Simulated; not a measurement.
# Fe4Ge2O8, a composed functional: a self-consistent calculation at fixed positions

Program: an electronic-structure code (development build), plane waves with its own PAW datasets. The cell is a known structure type with other elements put in, at an estimated volume. It was generated, and needn't be a real material.

## Input

Lengths are in Å, energies in eV and positions fractional. Keys for the starting density, mixing and convergence are left out.

```yaml
crystal:
  lattice:
    - [0.0, 4.157231, 4.157231]
    - [4.157231, 0.0, 4.157231]
    - [4.157231, 4.157231, 0.0]
  atoms:
    - { symbol: Fe, position: [0.625, 0.625, 0.625] }
    - { symbol: Fe, position: [0.125, 0.625, 0.625] }
    - { symbol: Fe, position: [0.625, 0.625, 0.125] }
    - { symbol: Fe, position: [0.625, 0.125, 0.625] }
    - { symbol: Ge, position: [0.0, 0.0, 0.0] }
    - { symbol: Ge, position: [0.25, 0.25, 0.25] }
    - { symbol: O, position: [0.3658, 0.3658, 0.3658] }
    - { symbol: O, position: [0.3474, 0.8842, 0.8842] }
    - { symbol: O, position: [0.3658, 0.3658, 0.9026] }
    - { symbol: O, position: [0.8842, 0.3474, 0.8842] }
    - { symbol: O, position: [0.9026, 0.3658, 0.3658] }
    - { symbol: O, position: [0.8842, 0.8842, 0.8842] }
    - { symbol: O, position: [0.3658, 0.9026, 0.3658] }
    - { symbol: O, position: [0.8842, 0.8842, 0.3474] }
kpoints:
  mp_grid: { grid: [4, 4, 4], shift: [0.0, 0.0, 0.0] }
magnetization:
  spin_polarized: false
scf:
  occupations: { method: cold, width: 0.0269 }
  lower_state_search: "off"
hamiltonian:
  pseudopotentials: { kind: paw }
  xc:
    exchange: { pbe: { weight: 1.0, kappa: 1.2, mu: 0.1001 } }
    correlation: lda
basis:
  ecutwfc: 420
```

## Result

- Free energy: -30911.8197 eV per cell, -2207.9871 eV per atom (its zero depends on the PAW datasets)
- Energy extrapolated to zero smearing: -30911.8210 eV per cell
- Valence electrons: 140
- k-points at the start of the run: 8
- Spin: not polarised

Electrons near each atom are the smooth valence density's integral over a sphere (radii in Å: Fe 1.40, Ge 1.40, O 0.95). The spheres may overlap, only waves up to 11 Å⁻¹ are summed, and the values aren't ionic charges.

| Atom | Electrons |
|---|---|
| Fe 1 | 15.49 |
| Fe 2 | 15.49 |
| Fe 3 | 15.49 |
| Fe 4 | 15.49 |
| Ge 5 | 16.15 |
| Ge 6 | 16.15 |
| O 7 | 5.81 |
| O 8 | 5.81 |
| O 9 | 5.81 |
| O 10 | 5.81 |
| O 11 | 5.81 |
| O 12 | 5.81 |
| O 13 | 5.81 |
| O 14 | 5.81 |

Long-wave Fourier components of the smooth valence density, as its integral over the cell times exp(-iG·r), in electrons:

| h k l | d, Å | Re | Im |
|---|---|---|---|
| 0 0 1 | 4.800 | -5.23 | 5.23 |
| 0 1 0 | 4.800 | -5.23 | 5.23 |
| 1 0 0 | 4.800 | -5.23 | 5.23 |
| 1 1 1 | 4.800 | -5.23 | -5.23 |
| 1 2 1 | 2.940 | 19.3 | 0.00 |
| 2 1 1 | 2.940 | 19.3 | 0.00 |
| 0 1 -1 | 2.940 | 19.3 | 0.00 |
| 1 0 -1 | 2.940 | 19.3 | 0.00 |
| 1 1 2 | 2.940 | 19.3 | 0.00 |
| 1 -1 0 | 2.940 | 19.3 | 0.00 |
| 1 1 -1 | 2.507 | 23.7 | -23.7 |
| 1 2 0 | 2.507 | 23.7 | 23.7 |
| 2 1 0 | 2.507 | 23.7 | 23.7 |
| 2 2 1 | 2.507 | 23.7 | -23.7 |

This state isn't known to be the ground state.
